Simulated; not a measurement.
# Au4Se4Zn2, r2SCAN with spin-orbit coupling: a self-consistent calculation at fixed positions

Program: an electronic-structure code (development build), plane waves with its own PAW datasets. The cell is a known structure type with other elements put in, at an estimated volume. It was generated, and needn't be a real material.

## Input

Lengths are in Å, energies in eV and positions fractional. Keys for the starting density, mixing and convergence are left out.

```yaml
crystal:
  lattice:
    - [0.0, 0.0, 6.089782]
    - [6.183232, -3.146479, 3.044891]
    - [6.183232, 3.146479, -3.044891]
  atoms:
    - { symbol: Au, position: [0.29777, 0.06494, 0.66048] }
    - { symbol: Au, position: [0.70223, 0.93506, 0.33952] }
    - { symbol: Au, position: [0.20223, 0.66048, 0.06494] }
    - { symbol: Au, position: [0.79777, 0.33952, 0.93506] }
    - { symbol: Se, position: [0.29336, 0.81765, 0.40437] }
    - { symbol: Se, position: [0.70664, 0.18235, 0.59563] }
    - { symbol: Se, position: [0.20664, 0.40437, 0.81765] }
    - { symbol: Se, position: [0.79336, 0.59563, 0.18235] }
    - { symbol: Zn, position: [0.25, 0.5, 0.5] }
    - { symbol: Zn, position: [0.75, 0.5, 0.5] }
kpoints:
  mp_grid: { grid: [4, 3, 3], shift: [0.0, 0.0, 0.0] }
magnetization:
  noncollinear: true
  spin_orbit: true
scf:
  occupations: { method: fermi_dirac }
hamiltonian:
  pseudopotentials: { kind: paw_fr }
  xc: r2scan
basis:
  ecutwfc: 500
```

## Result

- Free energy: -81097.3170 eV per cell, -8109.7317 eV per atom (its zero depends on the PAW datasets)
- Energy extrapolated to zero smearing: -81097.2645 eV per cell
- Valence electrons: 164
- k-points at the start of the run: 14
- Spin: spinor wavefunctions, with every site's spin moment under 0.01 μB

Electrons near each atom are the smooth valence density's integral over a sphere (radii in Å: Au 1.40, Se 1.40, Zn 1.40). The spheres may overlap, only waves up to 11 Å⁻¹ are summed, and the values aren't ionic charges.

| Atom | Electrons |
|---|---|
| Au 1 | 17.58 |
| Au 2 | 17.58 |
| Au 3 | 17.58 |
| Au 4 | 17.58 |
| Se 5 | 14.95 |
| Se 6 | 14.95 |
| Se 7 | 14.95 |
| Se 8 | 14.95 |
| Zn 9 | 11.50 |
| Zn 10 | 11.50 |

Long-wave Fourier components of the smooth valence density, as its integral over the cell times exp(-iG·r), in electrons:

| h k l | d, Å | Re | Im |
|---|---|---|---|
| 0 1 1 | 6.183 | 21.3 | 0.00 |
| 0 0 1 | 5.609 | -20.2 | 0.00 |
| 0 1 0 | 5.609 | -20.2 | 0.00 |
| 1 0 -2 | 3.572 | 4.99 | 0.00 |
| 1 1 1 | 3.572 | 4.99 | 0.00 |
| 1 2 0 | 3.572 | -4.99 | 0.00 |
| 1 -1 -1 | 3.572 | -4.99 | 0.00 |
| 0 1 2 | 3.448 | -24.7 | 0.00 |
| 0 2 1 | 3.448 | -24.7 | 0.00 |
| 0 1 -1 | 3.147 | -61.3 | 0.00 |
| 0 2 2 | 3.092 | -70.3 | 0.00 |
| 2 1 -1 | 3.045 | 74.5 | 0.00 |
| 0 0 2 | 2.804 | 15.5 | 0.00 |
| 0 2 0 | 2.804 | 15.5 | 0.00 |

This state isn't known to be the ground state.
